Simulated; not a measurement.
# N4W4, a composed functional: a self-consistent calculation at fixed positions

Program: an electronic-structure code (development build), plane waves with its own PAW datasets. The cell matches entry 1541850 of the Crystallography Open Database, at 1.045 times its volume per atom.

## Input

Lengths are in Å, energies in eV and positions fractional. Keys for the starting density, mixing and convergence are left out.

```yaml
crystal:
  lattice:
    - [4.1911572, 0.0, 0.0]
    - [0.0, 4.1911572, 0.0]
    - [0.0, 0.0, 4.1911572]
  atoms:
    - { symbol: "N", position: [0.5, 0.0, 0.0] }
    - { symbol: "N", position: [0.0, 0.0, 0.5] }
    - { symbol: "N", position: [0.0, 0.5, 0.0] }
    - { symbol: "N", position: [0.5, 0.5, 0.5] }
    - { symbol: W, position: [0.0, 0.0, 0.0] }
    - { symbol: W, position: [0.0, 0.5, 0.5] }
    - { symbol: W, position: [0.5, 0.5, 0.0] }
    - { symbol: W, position: [0.5, 0.0, 0.5] }
kpoints:
  mp_grid: { grid: [4, 4, 4], shift: [0.0, 0.0, 0.0] }
magnetization:
  spin_polarized: false
scf:
  occupations: { method: fermi_dirac }
  lower_state_search: "off"
hamiltonian:
  pseudopotentials: { kind: paw }
  xc: { exchange: { slater: 0.32, pbe: 0.68 }, correlation: lyp }
basis:
  ecutwfc: 420
```

## Result

- Free energy: -42564.1046 eV per cell, -5320.5131 eV per atom (its zero depends on the PAW datasets)
- Energy extrapolated to zero smearing: -42564.0214 eV per cell
- Valence electrons: 76
- k-points at the start of the run: 10
- Spin: not polarised

Electrons near each atom are the smooth valence density's integral over a sphere (radii in Å: N 1.02, W 1.40). The spheres may overlap, only waves up to 11 Å⁻¹ are summed, and the values aren't ionic charges.

| Atom | Electrons |
|---|---|
| N 1 | 5.37 |
| N 2 | 5.37 |
| N 3 | 5.37 |
| N 4 | 5.37 |
| W 5 | 13.32 |
| W 6 | 13.32 |
| W 7 | 13.32 |
| W 8 | 13.32 |

Long-wave Fourier components of the smooth valence density, as its integral over the cell times exp(-iG·r), in electrons:

| h k l | d, Å | Re | Im |
|---|---|---|---|
| 1 1 1 | 2.420 | 11.1 | 0.00 |
| 1 1 -1 | 2.420 | 11.1 | 0.00 |
| 1 -1 1 | 2.420 | 11.1 | 0.00 |
| 1 -1 -1 | 2.420 | 11.1 | 0.00 |
| 0 0 2 | 2.096 | 26.4 | 0.00 |
| 0 2 0 | 2.096 | 26.4 | 0.00 |
| 2 0 0 | 2.096 | 26.4 | 0.00 |
| 0 2 2 | 1.482 | 11.2 | 0.00 |
| 0 2 -2 | 1.482 | 11.2 | 0.00 |
| 2 0 2 | 1.482 | 11.2 | 0.00 |
| 2 0 -2 | 1.482 | 11.2 | 0.00 |
| 2 2 0 | 1.482 | 11.2 | 0.00 |
| 2 -2 0 | 1.482 | 11.2 | 0.00 |

This state isn't known to be the ground state.
